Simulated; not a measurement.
# Fe2In4S8, PBEsol: a self-consistent calculation at fixed positions

Program: an electronic-structure code (development build), plane waves with its own PAW datasets. The cell is strained, with displaced atoms. It was generated, and needn't be a real material.

## Input

Lengths are in Å, energies in eV and positions fractional. Keys for the starting density, mixing and convergence are left out.

```yaml
crystal:
  lattice:
    - [0.030986, 5.175151, 5.158972]
    - [5.314128, -0.008689, 5.198647]
    - [5.365828, 5.266525, -0.060389]
  atoms:
    - { symbol: Fe, position: [0.021917, 0.014378, 0.97484] }
    - { symbol: Fe, position: [0.225702, 0.253414, 0.254912] }
    - { symbol: In, position: [0.627817, 0.609599, 0.630283] }
    - { symbol: In, position: [0.113967, 0.646511, 0.639844] }
    - { symbol: In, position: [0.619299, 0.630549, 0.114054] }
    - { symbol: In, position: [0.593758, 0.171228, 0.623971] }
    - { symbol: S, position: [0.418175, 0.350123, 0.398764] }
    - { symbol: S, position: [0.361306, 0.882781, 0.87163] }
    - { symbol: S, position: [0.418584, 0.377025, 0.827397] }
    - { symbol: S, position: [0.895185, 0.382626, 0.869636] }
    - { symbol: S, position: [0.877974, 0.375361, 0.361132] }
    - { symbol: S, position: [0.855851, 0.828126, 0.88375] }
    - { symbol: S, position: [0.401971, 0.802482, 0.386354] }
    - { symbol: S, position: [0.857824, 0.876436, 0.414321] }
kpoints:
  mp_grid: { grid: [3, 3, 3], shift: [0.5, 0.5, 0.5] }
magnetization:
  spin_polarized: false
scf:
  occupations: { method: gaussian, width: 0.0178 }
  lower_state_search: "off"
hamiltonian:
  pseudopotentials: { kind: paw }
  xc: pbesol
basis:
  ecutwfc: 420
```

## Result

- Free energy: -38076.6856 eV per cell, -2719.7633 eV per atom (its zero depends on the PAW datasets)
- Energy extrapolated to zero smearing: -38076.6841 eV per cell
- Valence electrons: 132
- k-points at the start of the run: 14
- Spin: not polarised

Electrons near each atom are the smooth valence density's integral over a sphere (radii in Å: Fe 1.40, In 1.40, S 1.32). The spheres may overlap, only waves up to 11 Å⁻¹ are summed, and the values aren't ionic charges.

| Atom | Electrons |
|---|---|
| Fe 1 | 15.65 |
| Fe 2 | 15.35 |
| In 3 | 11.65 |
| In 4 | 11.76 |
| In 5 | 11.76 |
| In 6 | 12.02 |
| S 7 | 5.56 |
| S 8 | 5.48 |
| S 9 | 5.62 |
| S 10 | 5.39 |
| S 11 | 5.48 |
| S 12 | 5.51 |
| S 13 | 5.47 |
| S 14 | 5.27 |

Long-wave Fourier components of the smooth valence density, as its integral over the cell times exp(-iG·r), in electrons:

| h k l | d, Å | Re | Im |
|---|---|---|---|
| 0 0 1 | 6.143 | -2.65 | 7.14 |
| 0 1 0 | 6.064 | -5.79 | -0.15 |
| 1 1 1 | 6.048 | -7.92 | -4.41 |
| 1 0 0 | 6.002 | -2.09 | 0.65 |
| 0 1 1 | 5.324 | 1.29 | 2.11 |
| 1 0 1 | 5.224 | 4.24 | -1.76 |
| 1 1 0 | 5.208 | 2.35 | -5.41 |
| 1 1 2 | 3.758 | 25.7 | -0.70 |
| 1 0 -1 | 3.730 | 25.2 | -0.58 |
| 0 1 -1 | 3.724 | 25.5 | 1.75 |
| 1 2 1 | 3.716 | 26.9 | -4.90 |
| 1 -1 0 | 3.700 | 26.3 | -5.35 |
| 2 1 1 | 3.654 | 24.9 | 0.66 |
| 0 1 2 | 3.221 | 24.4 | 27.4 |

This state isn't known to be the ground state.
